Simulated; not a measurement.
# S2Na4, PBE: a self-consistent calculation at fixed positions

Program: an electronic-structure code (development build), plane waves with its own PAW datasets. The cell is strained, with displaced atoms. It was generated, and needn't be a real material.

## Input

Lengths are in Å, energies in eV and positions fractional. Keys for the starting density, mixing and convergence are left out.

```yaml
crystal:
  lattice:
    - [5.487566, -0.019121, -0.010793]
    - [-2.760342, 4.771425, 0.034721]
    - [-0.014407, 0.0452, 7.333714]
  atoms:
    - { symbol: S, position: [0.347663, 0.651171, 0.28309] }
    - { symbol: S, position: [0.641533, 0.334011, 0.753624] }
    - { symbol: Na, position: [0.098788, 0.107309, 0.969907] }
    - { symbol: Na, position: [0.919678, 0.015271, 0.493931] }
    - { symbol: Na, position: [0.676234, 0.306787, 0.254141] }
    - { symbol: Na, position: [0.366071, 0.696034, 0.713591] }
kpoints:
  mp_grid: { grid: [4, 4, 3], shift: [0.5, 0.0, 0.0] }
magnetization:
  spin_polarized: false
scf:
  occupations: { method: methfessel_paxton, width: 0.0224 }
  lower_state_search: "off"
hamiltonian:
  pseudopotentials: { kind: paw }
  xc: pbe
basis:
  ecutwfc: 420
```

## Result

- Free energy: -7753.9057 eV per cell, -1292.3176 eV per atom (its zero depends on the PAW datasets)
- Energy extrapolated to zero smearing: -7753.9057 eV per cell
- Valence electrons: 48
- k-points at the start of the run: 24
- Spin: not polarised

Electrons near each atom are the smooth valence density's integral over a sphere (radii in Å: S 1.32, Na 1.40). The spheres may overlap, only waves up to 11 Å⁻¹ are summed, and the values aren't ionic charges.

| Atom | Electrons |
|---|---|
| S 1 | 5.11 |
| S 2 | 5.10 |
| Na 3 | 8.12 |
| Na 4 | 8.13 |
| Na 5 | 8.14 |
| Na 6 | 8.16 |

Long-wave Fourier components of the smooth valence density, as its integral over the cell times exp(-iG·r), in electrons:

| h k l | d, Å | Re | Im |
|---|---|---|---|
| 0 0 1 | 7.333 | -3.27 | 1.13 |
| 1 -1 0 | 4.769 | 1.78 | 5.85 |
| 0 1 0 | 4.761 | 3.23 | -5.67 |
| 1 0 0 | 4.740 | -1.32 | 0.18 |
| 0 1 1 | 4.016 | -6.69 | -4.65 |
| 1 -1 -1 | 4.015 | 6.38 | -8.50 |
| 1 0 1 | 3.986 | 7.57 | -6.74 |
| 1 -1 1 | 3.981 | -1.82 | -3.36 |
| 1 0 -1 | 3.976 | -5.49 | -4.99 |
| 0 1 -1 | 3.971 | 5.51 | -7.16 |
| 0 0 2 | 3.667 | -6.58 | 2.02 |
| 0 1 2 | 2.922 | 22.0 | -0.93 |
| 1 -1 -2 | 2.920 | 18.8 | 0.20 |
| 1 0 2 | 2.904 | 19.7 | 1.64 |

This state isn't known to be the ground state.
